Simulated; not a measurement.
# MoNi4, a composed functional: a self-consistent calculation at fixed positions

Program: an electronic-structure code (development build), plane waves with its own PAW datasets. The cell is strained, with displaced atoms. It was generated, and needn't be a real material.

## Input

Lengths are in Å, energies in eV and positions fractional. Keys for the starting density, mixing and convergence are left out.

```yaml
crystal:
  lattice:
    - [0.009687, -0.028168, 3.456913]
    - [2.881482, -2.858096, 1.758834]
    - [2.949124, 2.935425, -1.743287]
  atoms:
    - { symbol: Mo, position: [0.90508, 0.006123, 0.896754] }
    - { symbol: Ni, position: [0.345943, 0.796649, 0.606023] }
    - { symbol: Ni, position: [0.229514, 0.453756, 0.80219] }
    - { symbol: Ni, position: [0.674484, 0.171283, 0.413421] }
    - { symbol: Ni, position: [0.813857, 0.629358, 0.21253] }
kpoints:
  mp_grid: { grid: [4, 3, 3], shift: [0, 0, 0] }
magnetization:
  spin_polarized: false
scf:
  occupations: { method: fermi_dirac }
hamiltonian:
  pseudopotentials: { kind: paw }
  xc:
    exchange: hjs_pbesol
    correlation: pbesol
    exx: { coeff: 0.211, omega: 0.272 }
basis:
  ecutwfc: 420
```

## Result

The hybrid ran on the mesh above. Its free energy and density were then corrected to a 6×5×4 mesh, by adding the change that a PBEsol run showed between the two meshes.

- Free energy: -28156.6013 eV per cell, -5631.3203 eV per atom (its zero depends on the PAW datasets)
- Valence electrons: 86
- k-points at the start of the run: 19
- Spin: not polarised

Electrons near each atom are the smooth valence density's integral over a sphere (radii in Å: Mo 1.40, Ni 1.38). The spheres may overlap, only waves up to 11 Å⁻¹ are summed, and the values aren't ionic charges.

| Atom | Electrons |
|---|---|
| Mo 1 | 13.16 |
| Ni 2 | 18.66 |
| Ni 3 | 18.43 |
| Ni 4 | 18.32 |
| Ni 5 | 17.97 |

Long-wave Fourier components of the smooth valence density, as the integral over the cell of the density times exp(-iG·r), in electrons:

| h k l | d, Å | Re | Im |
|---|---|---|---|
| 0 0 1 | 4.154 | -8.80 | 7.21 |
| 0 1 0 | 4.045 | -3.68 | 7.57 |
| 1 1 -1 | 2.986 | -6.47 | -7.54 |
| 1 1 0 | 2.981 | 4.33 | 12.3 |
| 1 0 -1 | 2.966 | -17.4 | 1.70 |
| 1 0 0 | 2.943 | -0.62 | 4.15 |
| 0 1 1 | 2.914 | -9.78 | 1.27 |
| 0 1 -1 | 2.882 | -8.26 | 0.51 |
| 1 1 -2 | 2.096 | 44.5 | -6.23 |
| 1 0 -2 | 2.095 | 1.04 | -1.48 |
| 1 1 1 | 2.091 | -16.0 | 12.5 |
| 0 0 2 | 2.077 | -9.42 | 5.20 |
| 1 2 0 | 2.076 | 41.5 | -7.82 |
| 1 2 -1 | 2.072 | -8.03 | -4.43 |

This state isn't known to be the ground state. Spin polarisation was switched off, and a magnetic state may lie much lower.
